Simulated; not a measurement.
# Cu4Bi4S8, PBE +U: a self-consistent calculation at fixed positions

Program: an electronic-structure code (development build), plane waves with its own PAW datasets. The cell matches entry 9003581 of the Crystallography Open Database, at 1.040 times its volume per atom.

## Input

Lengths are in Å, energies in eV and positions fractional. Keys for the starting density, mixing and convergence are left out.

```yaml
crystal:
  lattice:
    - [6.21411685, 0.0, 0.0]
    - [0.0, 3.96218331, 0.0]
    - [0.0, 0.0, 14.73801304]
  atoms:
    - { symbol: Cu, position: [0.7508, 0.75, 0.1721] }
    - { symbol: Cu, position: [0.7492, 0.25, 0.6721] }
    - { symbol: Cu, position: [0.2508, 0.75, 0.3279] }
    - { symbol: Cu, position: [0.2492, 0.25, 0.8279] }
    - { symbol: Bi, position: [0.2315, 0.25, 0.06294] }
    - { symbol: Bi, position: [0.2685, 0.75, 0.56294] }
    - { symbol: Bi, position: [0.7315, 0.25, 0.43706] }
    - { symbol: Bi, position: [0.7685, 0.75, 0.93706] }
    - { symbol: S, position: [0.6353, 0.25, 0.0976] }
    - { symbol: S, position: [0.8647, 0.75, 0.5976] }
    - { symbol: S, position: [0.1353, 0.25, 0.4024] }
    - { symbol: S, position: [0.3647, 0.75, 0.9024] }
    - { symbol: S, position: [0.1261, 0.75, 0.1774] }
    - { symbol: S, position: [0.3739, 0.25, 0.6774] }
    - { symbol: S, position: [0.6261, 0.75, 0.3226] }
    - { symbol: S, position: [0.8739, 0.25, 0.8226] }
kpoints:
  mp_grid: { grid: [3, 5, 2], shift: [0.5, 0.5, 0.0] }
magnetization:
  spin_polarized: false
scf:
  occupations: { method: cold, width: 0.0887 }
hamiltonian:
  pseudopotentials: { kind: paw }
  xc: pbe
  hubbard:
    projectors: all-electron-ortho-atomic
    sites: [{ species: Cu, l: d, u: 3.65, j: 0.66 }]
basis:
  ecutwfc: 420
```

## Result

- Free energy: -83306.7988 eV per cell, -5206.6749 eV per atom (its zero depends on the PAW datasets)
- Energy extrapolated to zero smearing: -83306.7988 eV per cell
- Valence electrons: 184
- k-points at the start of the run: 12
- Spin: not polarised

Electrons near each atom are the smooth valence density's integral over a sphere (radii in Å: Cu 1.40, Bi 1.40, S 1.32). The spheres may overlap, only waves up to 11 Å⁻¹ are summed, and the values aren't ionic charges.

| Atom | Electrons |
|---|---|
| Cu 1 | 18.62 |
| Cu 2 | 18.62 |
| Cu 3 | 18.62 |
| Cu 4 | 18.62 |
| Bi 5 | 12.70 |
| Bi 6 | 12.70 |
| Bi 7 | 12.70 |
| Bi 8 | 12.70 |
| S 9 | 5.33 |
| S 10 | 5.33 |
| S 11 | 5.33 |
| S 12 | 5.33 |
| S 13 | 5.33 |
| S 14 | 5.33 |
| S 15 | 5.33 |
| S 16 | 5.33 |

Eigenvalues of the Hubbard occupation matrices (for one spin):

- Cu 1 3d: 0.98 0.98 0.98 0.99 0.99
- Cu 2 3d: 0.98 0.98 0.98 0.99 0.99
- Cu 3 3d: 0.98 0.98 0.98 0.99 0.99
- Cu 4 3d: 0.98 0.98 0.98 0.99 0.99

Long-wave Fourier components of the smooth valence density, as its integral over the cell times exp(-iG·r), in electrons:

| h k l | d, Å | Re | Im |
|---|---|---|---|
| 0 0 2 | 7.369 | -9.24 | 0.00 |
| 1 0 1 | 5.726 | 0.82 | 0.00 |
| 1 0 -1 | 5.726 | 0.82 | 0.00 |
| 1 0 2 | 4.750 | 27.3 | 0.00 |
| 1 0 -2 | 4.750 | -27.3 | 0.00 |
| 1 0 3 | 3.854 | -6.08 | 0.00 |
| 1 0 -3 | 3.854 | -6.08 | 0.00 |
| 0 1 1 | 3.826 | 46.2 | 0.00 |
| 0 1 -1 | 3.826 | -46.2 | 0.00 |
| 0 0 4 | 3.684 | -38.4 | 0.00 |
| 1 1 1 | 3.258 | -48.5 | 0.00 |
| 1 1 -1 | 3.258 | -48.5 | 0.00 |
| 1 -1 1 | 3.258 | 48.5 | 0.00 |
| 1 -1 -1 | 3.258 | 48.5 | 0.00 |

This state isn't known to be the ground state.
